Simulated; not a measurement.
# O4Au2Al2Si2Te2Zr2, a composed functional: a self-consistent calculation at fixed positions

Program: an electronic-structure code (development build), plane waves with its own PAW datasets. The cell is a stack of two films. It was generated, and needn't be a real material.

## Input

Lengths are in Å, energies in eV and positions fractional. Keys for the starting density, mixing and convergence are left out.

```yaml
crystal:
  lattice:
    - [3.227291, 0.012247, -0.009728]
    - [-0.038835, -10.105919, 0.143189]
    - [-0.019679, -0.091346, 6.560057]
  atoms:
    - { symbol: O, position: [0.568414, 0.678175, 0.075511] }
    - { symbol: O, position: [0.44341, 0.187734, 0.321195] }
    - { symbol: O, position: [0.566859, 0.026746, 0.068355] }
    - { symbol: O, position: [0.545104, 0.556126, 0.358312] }
    - { symbol: Au, position: [0.537011, 0.861577, 0.100218] }
    - { symbol: Au, position: [0.546749, 0.352833, 0.334892] }
    - { symbol: Al, position: [0.997872, 0.573657, 0.156071] }
    - { symbol: Al, position: [0.947246, 0.074068, 0.222138] }
    - { symbol: Si, position: [0.36115, 0.921847, 0.584595] }
    - { symbol: Si, position: [0.809021, 0.89497, 0.809489] }
    - { symbol: Te, position: [0.352568, 0.554927, 0.833759] }
    - { symbol: Te, position: [0.919223, 0.238882, 0.543607] }
    - { symbol: Zr, position: [0.336034, 0.137377, 0.811988] }
    - { symbol: Zr, position: [0.939421, 0.690321, 0.562985] }
kpoints:
  mp_grid: { grid: [6, 2, 3], shift: [0.5, 0.5, 0.0] }
magnetization:
  spin_polarized: false
scf:
  occupations: { method: fermi_dirac }
  lower_state_search: "off"
hamiltonian:
  pseudopotentials: { kind: paw }
  xc:
    exchange: { pbe: { weight: 1.0, kappa: 1.26, mu: 0.2254 } }
    correlation: pbe
basis:
  ecutwfc: 420
```

## Result

- Free energy: -53325.5847 eV per cell, -3808.9703 eV per atom (its zero depends on the PAW datasets)
- Energy extrapolated to zero smearing: -53325.4756 eV per cell
- Valence electrons: 132
- k-points at the start of the run: 18
- Spin: not polarised

Electrons near each atom are the smooth valence density's integral over a sphere (radii in Å: O 0.95, Au 1.40, Al 1.40, Si 1.40, Te 1.40, Zr 1.40). The spheres may overlap, only waves up to 11 Å⁻¹ are summed, and the values aren't ionic charges.

| Atom | Electrons |
|---|---|
| O 1 | 5.92 |
| O 2 | 6.06 |
| O 3 | 6.21 |
| O 4 | 5.72 |
| Au 5 | 19.21 |
| Au 6 | 19.16 |
| Al 7 | 2.93 |
| Al 8 | 3.20 |
| Si 9 | 3.77 |
| Si 10 | 4.38 |
| Te 11 | 14.47 |
| Te 12 | 15.13 |
| Zr 13 | 10.49 |
| Zr 14 | 10.26 |

Long-wave Fourier components of the smooth valence density, as its integral over the cell times exp(-iG·r), in electrons:

| h k l | d, Å | Re | Im |
|---|---|---|---|
| 0 1 0 | 10.103 | -3.26 | -3.87 |
| 0 0 1 | 6.558 | -2.80 | -8.85 |
| 0 1 1 | 5.573 | 10.3 | 25.3 |
| 0 1 -1 | 5.432 | 19.3 | 25.0 |
| 0 2 0 | 5.051 | -11.7 | -5.67 |
| 0 2 1 | 4.057 | 44.7 | 6.87 |
| 0 2 -1 | 3.949 | -2.85 | -4.15 |
| 0 3 0 | 3.368 | -4.60 | 19.7 |
| 0 0 2 | 3.279 | 1.70 | 1.97 |
| 1 0 0 | 3.227 | -34.7 | 4.14 |
| 0 1 2 | 3.145 | 28.9 | -13.2 |
| 0 1 -2 | 3.094 | -13.6 | 30.9 |
| 1 -1 0 | 3.081 | 2.72 | 5.61 |
| 1 1 0 | 3.067 | -0.46 | -0.70 |

This state isn't known to be the ground state.
